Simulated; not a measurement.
# PdPtF6, PBE: a self-consistent calculation at fixed positions

Program: an electronic-structure code (development build), plane waves with its own PAW datasets. The cell is strained, with displaced atoms. It was generated, and needn't be a real material.

## Input

Lengths are in Å, energies in eV and positions fractional. Keys for the starting density, mixing and convergence are left out.

```yaml
crystal:
  lattice:
    - [5.087742, -0.009377, 0.011483]
    - [-2.551991, 4.398518, -0.009745]
    - [0.01629, -2.933595, 4.851873]
  atoms:
    - { symbol: Pd, position: [0.992548, 0.996239, 0.968645] }
    - { symbol: Pt, position: [0.506128, 0.962187, 0.516671] }
    - { symbol: F, position: [0.271222, 0.203437, 0.788436] }
    - { symbol: F, position: [0.589606, 0.887578, 0.757991] }
    - { symbol: F, position: [0.868171, 0.459435, 0.775712] }
    - { symbol: F, position: [0.726159, 0.842318, 0.25358] }
    - { symbol: F, position: [0.412594, 0.170864, 0.209862] }
    - { symbol: F, position: [0.097734, 0.57307, 0.29594] }
kpoints:
  mp_grid: { grid: [4, 5, 4], shift: [0.0, 0.0, 0.0] }
magnetization:
  spin_polarized: false
scf:
  occupations: { method: methfessel_paxton, width: 0.0281 }
  lower_state_search: "off"
hamiltonian:
  pseudopotentials: { kind: paw }
  xc: pbe
basis:
  ecutwfc: 420
```

## Result

- Free energy: -24335.9880 eV per cell, -3041.9985 eV per atom (its zero depends on the PAW datasets)
- Energy extrapolated to zero smearing: -24335.9880 eV per cell
- Valence electrons: 78
- k-points at the start of the run: 42
- Spin: not polarised

Electrons near each atom are the smooth valence density's integral over a sphere (radii in Å: Pd 1.40, Pt 1.40, F 0.96). The spheres may overlap, only waves up to 11 Å⁻¹ are summed, and the values aren't ionic charges.

| Atom | Electrons |
|---|---|
| Pd 1 | 17.23 |
| Pt 2 | 17.86 |
| F 3 | 6.67 |
| F 4 | 6.93 |
| F 5 | 6.70 |
| F 6 | 6.68 |
| F 7 | 6.60 |
| F 8 | 6.72 |

Long-wave Fourier components of the smooth valence density, as the integral over the cell of the density times exp(-iG·r), in electrons:

| h k l | d, Å | Re | Im |
|---|---|---|---|
| 0 0 1 | 4.849 | 2.83 | 4.45 |
| 1 -1 0 | 4.215 | -1.43 | 2.73 |
| 1 0 0 | 4.212 | -2.29 | 2.17 |
| 0 1 -1 | 4.208 | -2.67 | -10.1 |
| 1 -1 1 | 3.779 | 25.6 | -5.01 |
| 0 1 0 | 3.758 | 26.4 | 2.20 |
| 1 0 -1 | 3.757 | 25.3 | -1.04 |
| 1 0 1 | 2.806 | 16.4 | 0.24 |
| 0 1 -2 | 2.804 | 19.0 | 4.55 |
| 1 -1 -1 | 2.799 | 23.1 | -5.40 |
| 2 -1 0 | 2.544 | 3.82 | -5.23 |
| 1 -2 1 | 2.543 | 6.89 | -6.62 |
| 1 1 -1 | 2.534 | 2.16 | 0.84 |
| 1 -1 2 | 2.434 | 1.06 | 6.11 |

This state isn't known to be the ground state.
